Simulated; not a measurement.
# Hg2Cl2O2, r2SCAN with spin-orbit coupling: a self-consistent calculation at fixed positions

Program: an electronic-structure code (development build), plane waves with its own PAW datasets. The cell is a known structure type with other elements put in, at an estimated volume. It was generated, and needn't be a real material.

## Input

Lengths are in Å, energies in eV and positions fractional. Keys for the starting density, mixing and convergence are left out.

```yaml
crystal:
  lattice:
    - [4.081164, 0.0, 0.0]
    - [0.0, 8.325574, 0.0]
    - [0.0, 0.0, 3.591424]
  atoms:
    - { symbol: Hg, position: [0.0, 0.097, 0.5] }
    - { symbol: Hg, position: [0.5, 0.903, 0.0] }
    - { symbol: Cl, position: [0.0, 0.305, 0.0] }
    - { symbol: Cl, position: [0.5, 0.695, 0.5] }
    - { symbol: O, position: [0.0, 0.917, 0.0] }
    - { symbol: O, position: [0.5, 0.083, 0.5] }
kpoints:
  mp_grid: { grid: [5, 2, 5], shift: [0.0, 0.5, 0.0] }
magnetization:
  noncollinear: true
  spin_orbit: true
scf:
  occupations: { method: gaussian, width: 0.2349 }
hamiltonian:
  pseudopotentials: { kind: paw_fr }
  xc: r2scan
basis:
  ecutwfc: 500
```

## Result

- Free energy: -30904.1656 eV per cell, -5150.6943 eV per atom (its zero depends on the PAW datasets)
- Energy extrapolated to zero smearing: -30904.1258 eV per cell
- Valence electrons: 66
- k-points at the start of the run: 9
- Spin: spinor wavefunctions, with every site's spin moment under 0.01 μB

Electrons near each atom are the smooth valence density's integral over a sphere (radii in Å: Hg 1.40, Cl 1.28, O 0.95). The spheres may overlap, only waves up to 11 Å⁻¹ are summed, and the values aren't ionic charges.

| Atom | Electrons |
|---|---|
| Hg 1 | 18.81 |
| Hg 2 | 18.81 |
| Cl 3 | 6.20 |
| Cl 4 | 6.20 |
| O 5 | 5.65 |
| O 6 | 5.65 |

Long-wave Fourier components of the smooth valence density, as its integral over the cell times exp(-iG·r), in electrons:

| h k l | d, Å | Re | Im |
|---|---|---|---|
| 0 1 0 | 8.326 | 36.0 | 0.00 |
| 0 2 0 | 4.163 | 8.09 | 0.00 |
| 1 1 0 | 3.665 | 0.00 | -19.6 |
| 1 -1 0 | 3.665 | 0.00 | 19.6 |
| 0 1 1 | 3.298 | 0.00 | 12.4 |
| 0 1 -1 | 3.298 | 0.00 | 12.4 |
| 1 2 0 | 2.914 | 0.00 | -11.2 |
| 1 -2 0 | 2.914 | 0.00 | 11.2 |
| 0 3 0 | 2.775 | -0.57 | 0.00 |
| 0 2 1 | 2.719 | 0.00 | 32.3 |
| 0 2 -1 | 2.719 | 0.00 | 32.3 |
| 1 0 1 | 2.696 | -8.51 | 0.00 |
| 1 0 -1 | 2.696 | -8.51 | 0.00 |
| 1 1 1 | 2.565 | -12.6 | 0.00 |

This state isn't known to be the ground state.
